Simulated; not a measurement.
# Ba2Fe4S6, a composed functional: a self-consistent calculation at fixed positions

Program: an electronic-structure code (development build), plane waves with its own PAW datasets. The cell is strained, with displaced atoms. It was generated, and needn't be a real material.

## Input

Lengths are in Å, energies in eV and positions fractional. Keys for the starting density, mixing and convergence are left out.

```yaml
crystal:
  lattice:
    - [4.39922, 5.635305, -0.023838]
    - [4.371905, -5.61392, -0.006524]
    - [0.018272, 0.008158, -5.290706]
  atoms:
    - { symbol: Ba, position: [0.693165, 0.315864, 0.758789] }
    - { symbol: Ba, position: [0.309828, 0.695938, 0.278246] }
    - { symbol: Fe, position: [0.879211, 0.832929, 0.950069] }
    - { symbol: Fe, position: [0.147948, 0.175289, 0.540409] }
    - { symbol: Fe, position: [0.128876, 0.12014, 0.970356] }
    - { symbol: Fe, position: [0.827552, 0.81442, 0.528677] }
    - { symbol: S, position: [0.570566, 0.824126, 0.72207] }
    - { symbol: S, position: [0.403512, 0.146054, 0.276788] }
    - { symbol: S, position: [0.810663, 0.568745, 0.219212] }
    - { symbol: S, position: [0.153093, 0.435584, 0.77869] }
    - { symbol: S, position: [0.141618, 0.850667, 0.728503] }
    - { symbol: S, position: [0.895871, 0.163016, 0.258465] }
kpoints:
  mp_grid: { grid: [3, 3, 4], shift: [0.5, 0.0, 0.5] }
magnetization:
  spin_polarized: false
scf:
  occupations: { method: fermi_dirac }
  lower_state_search: "off"
hamiltonian:
  pseudopotentials: { kind: paw }
  xc: { exchange: r2scan, correlation: pbe }
basis:
  ecutwfc: 500
```

## Result

- Free energy: -35310.7647 eV per cell, -2942.5637 eV per atom (its zero depends on the PAW datasets)
- Energy extrapolated to zero smearing: -35310.5645 eV per cell
- Valence electrons: 120
- k-points at the start of the run: 18
- Spin: not polarised

Electrons near each atom are the smooth valence density's integral over a sphere (radii in Å: Ba 1.40, Fe 1.40, S 1.32). The spheres may overlap, only waves up to 11 Å⁻¹ are summed, and the values aren't ionic charges.

| Atom | Electrons |
|---|---|
| Ba 1 | 7.32 |
| Ba 2 | 7.35 |
| Fe 3 | 15.88 |
| Fe 4 | 15.80 |
| Fe 5 | 15.81 |
| Fe 6 | 15.82 |
| S 7 | 5.44 |
| S 8 | 5.31 |
| S 9 | 5.37 |
| S 10 | 5.39 |
| S 11 | 5.49 |
| S 12 | 5.31 |

Long-wave Fourier components of the smooth valence density, as its integral over the cell times exp(-iG·r), in electrons:

| h k l | d, Å | Re | Im |
|---|---|---|---|
| 1 0 0 | 6.933 | 34.6 | -0.29 |
| 0 1 0 | 6.901 | 26.7 | 3.70 |
| 1 -1 0 | 5.625 | 43.4 | -3.86 |
| 0 0 1 | 5.291 | -1.79 | 13.2 |
| 1 1 0 | 4.385 | -12.1 | -5.71 |
| 1 0 1 | 4.221 | 3.89 | 7.41 |
| 0 1 1 | 4.206 | 1.36 | 5.41 |
| 0 1 -1 | 4.191 | 3.63 | -5.46 |
| 1 0 -1 | 4.191 | 8.19 | -8.08 |
| 1 -1 1 | 3.860 | 0.12 | 4.63 |
| 1 -1 -1 | 3.848 | 0.01 | -16.5 |
| 2 0 0 | 3.467 | -16.7 | -1.73 |
| 2 -1 0 | 3.454 | 39.2 | 0.33 |
| 0 2 0 | 3.450 | -28.1 | -2.68 |

This state isn't known to be the ground state.
